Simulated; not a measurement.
# Eu2Zn6Al3, PBE: a self-consistent calculation at fixed positions

Program: an electronic-structure code (development build), plane waves with its own PAW datasets. The cell is a known structure type with other elements put in, then strained and with its atoms displaced. It was generated, and needn't be a real material.

## Input

Lengths are in Å, energies in eV and positions fractional. Keys for the starting density, mixing and convergence are left out.

```yaml
crystal:
  lattice:
    - [3.74462, 6.538691, -0.008009]
    - [-3.790418, 6.565133, -0.010138]
    - [0.001142, -0.005617, 4.075491]
  atoms:
    - { symbol: Eu, position: [0.356633, 0.330805, 0.974225] }
    - { symbol: Eu, position: [0.65361, 0.665759, 0.929182] }
    - { symbol: Zn, position: [0.686383, 0.282777, 0.509565] }
    - { symbol: Zn, position: [0.310096, 0.98788, 0.532243] }
    - { symbol: Zn, position: [0.00639, 0.718743, 0.406627] }
    - { symbol: Al, position: [0.370714, 0.579029, 0.542649] }
    - { symbol: Al, position: [0.60916, 0.003424, 0.517313] }
    - { symbol: Al, position: [0.011666, 0.374353, 0.429847] }
    - { symbol: Zn, position: [0.17352, 0.809035, 0.982329] }
    - { symbol: Zn, position: [0.797299, 0.981255, 0.98244] }
    - { symbol: Zn, position: [0.055934, 0.16993, 0.050111] }
kpoints:
  mp_grid: { grid: [3, 3, 5], shift: [0.5, 0.0, 0.0] }
magnetization:
  spin_polarized: false
scf:
  occupations: { method: fermi_dirac }
  lower_state_search: "off"
hamiltonian:
  pseudopotentials: { kind: paw }
  xc: pbe
basis:
  ecutwfc: 420
```

## Result

- Free energy: -39046.7173 eV per cell, -3549.7016 eV per atom (its zero depends on the PAW datasets)
- Energy extrapolated to zero smearing: -39045.8861 eV per cell
- Valence electrons: 115
- k-points at the start of the run: 23
- Spin: not polarised

Electrons near each atom are the smooth valence density's integral over a sphere (radii in Å: Eu 1.40, Zn 1.40, Al 1.40). The spheres may overlap, only waves up to 11 Å⁻¹ are summed, and the values aren't ionic charges.

| Atom | Electrons |
|---|---|
| Eu 1 | 14.93 |
| Eu 2 | 14.76 |
| Zn 3 | 11.37 |
| Zn 4 | 11.40 |
| Zn 5 | 11.41 |
| Al 6 | 2.44 |
| Al 7 | 2.47 |
| Al 8 | 2.37 |
| Zn 9 | 11.52 |
| Zn 10 | 11.53 |
| Zn 11 | 11.53 |

Long-wave Fourier components of the smooth valence density, as its integral over the cell times exp(-iG·r), in electrons:

| h k l | d, Å | Re | Im |
|---|---|---|---|
| 0 1 0 | 6.552 | 10.9 | 2.03 |
| 1 1 0 | 6.552 | 7.27 | 4.59 |
| 1 0 0 | 6.512 | 2.70 | -3.37 |
| 0 0 1 | 4.075 | 20.4 | 3.43 |
| 1 2 0 | 3.790 | 5.48 | -7.35 |
| 1 -1 0 | 3.767 | 12.1 | -13.7 |
| 2 1 0 | 3.767 | 2.52 | 6.37 |
| 1 1 -1 | 3.465 | -5.82 | 1.97 |
| 0 1 -1 | 3.463 | 2.28 | 2.31 |
| 0 1 1 | 3.458 | 0.07 | 1.61 |
| 1 1 1 | 3.456 | 4.00 | 0.69 |
| 1 0 -1 | 3.456 | 4.94 | 9.89 |
| 1 0 1 | 3.453 | 0.10 | -14.6 |
| 0 2 0 | 3.276 | -19.5 | 1.97 |

This state isn't known to be the ground state.
